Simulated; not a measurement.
# IrAs6Ba, PBE: a self-consistent calculation at fixed positions

Program: an electronic-structure code (development build), plane waves with its own PAW datasets. The cell is disordered. It was generated, and needn't be a real material.

## Input

Lengths are in Å, energies in eV and positions fractional. Keys for the starting density, mixing and convergence are left out.

```yaml
crystal:
  lattice:
    - [6.092167, -0.755884, -0.202861]
    - [-0.579949, 5.457689, -0.288387]
    - [0.169096, -0.571132, 5.796447]
  atoms:
    - { symbol: Ir, position: [0.515401, 0.051344, 0.517284] }
    - { symbol: As, position: [0.062848, 0.774645, 0.761129] }
    - { symbol: As, position: [0.072057, 0.22559, 0.007782] }
    - { symbol: As, position: [0.461984, 0.93838, 0.970185] }
    - { symbol: As, position: [0.390079, 0.497629, 0.696363] }
    - { symbol: As, position: [0.196322, 0.622747, 0.339891] }
    - { symbol: As, position: [0.965522, 0.286593, 0.582592] }
    - { symbol: Ba, position: [0.679287, 0.525387, 0.180442] }
kpoints:
  mp_grid: { grid: [3, 4, 3], shift: [0.0, 0.5, 0.0] }
magnetization:
  spin_polarized: false
scf:
  occupations: { method: fermi_dirac }
  lower_state_search: "off"
hamiltonian:
  pseudopotentials: { kind: paw }
  xc: pbe
basis:
  ecutwfc: 420
```

## Result

- Free energy: -47019.8618 eV per cell, -5877.4827 eV per atom (its zero depends on the PAW datasets)
- Energy extrapolated to zero smearing: -47019.7797 eV per cell
- Valence electrons: 117
- k-points at the start of the run: 18
- Spin: not polarised

Electrons near each atom are the smooth valence density's integral over a sphere (radii in Å: Ir 1.40, As 1.40, Ba 1.40). The spheres may overlap, only waves up to 11 Å⁻¹ are summed, and the values aren't ionic charges.

| Atom | Electrons |
|---|---|
| Ir 1 | 15.65 |
| As 2 | 13.94 |
| As 3 | 13.90 |
| As 4 | 13.87 |
| As 5 | 13.94 |
| As 6 | 14.04 |
| As 7 | 13.93 |
| Ba 8 | 7.42 |

Long-wave Fourier components of the smooth valence density, as its integral over the cell times exp(-iG·r), in electrons:

| h k l | d, Å | Re | Im |
|---|---|---|---|
| 1 0 0 | 5.982 | 0.62 | -24.3 |
| 0 0 1 | 5.757 | -7.29 | 17.9 |
| 0 1 0 | 5.290 | -2.29 | -2.43 |
| 1 -1 0 | 4.501 | -24.4 | 16.4 |
| 0 1 -1 | 4.236 | 8.31 | -1.11 |
| 1 0 -1 | 4.206 | -2.93 | -3.99 |
| 1 0 1 | 4.092 | 7.95 | 1.58 |
| 1 -1 1 | 3.754 | 15.1 | 2.98 |
| 0 1 1 | 3.626 | 10.0 | 7.09 |
| 1 1 0 | 3.581 | -2.83 | -1.05 |
| 1 -1 -1 | 3.369 | 12.9 | -8.06 |
| 1 1 -1 | 3.221 | -0.54 | -25.2 |
| 2 0 0 | 2.991 | 32.8 | -7.20 |
| 2 -1 0 | 2.901 | 16.7 | 9.49 |

This state isn't known to be the ground state.
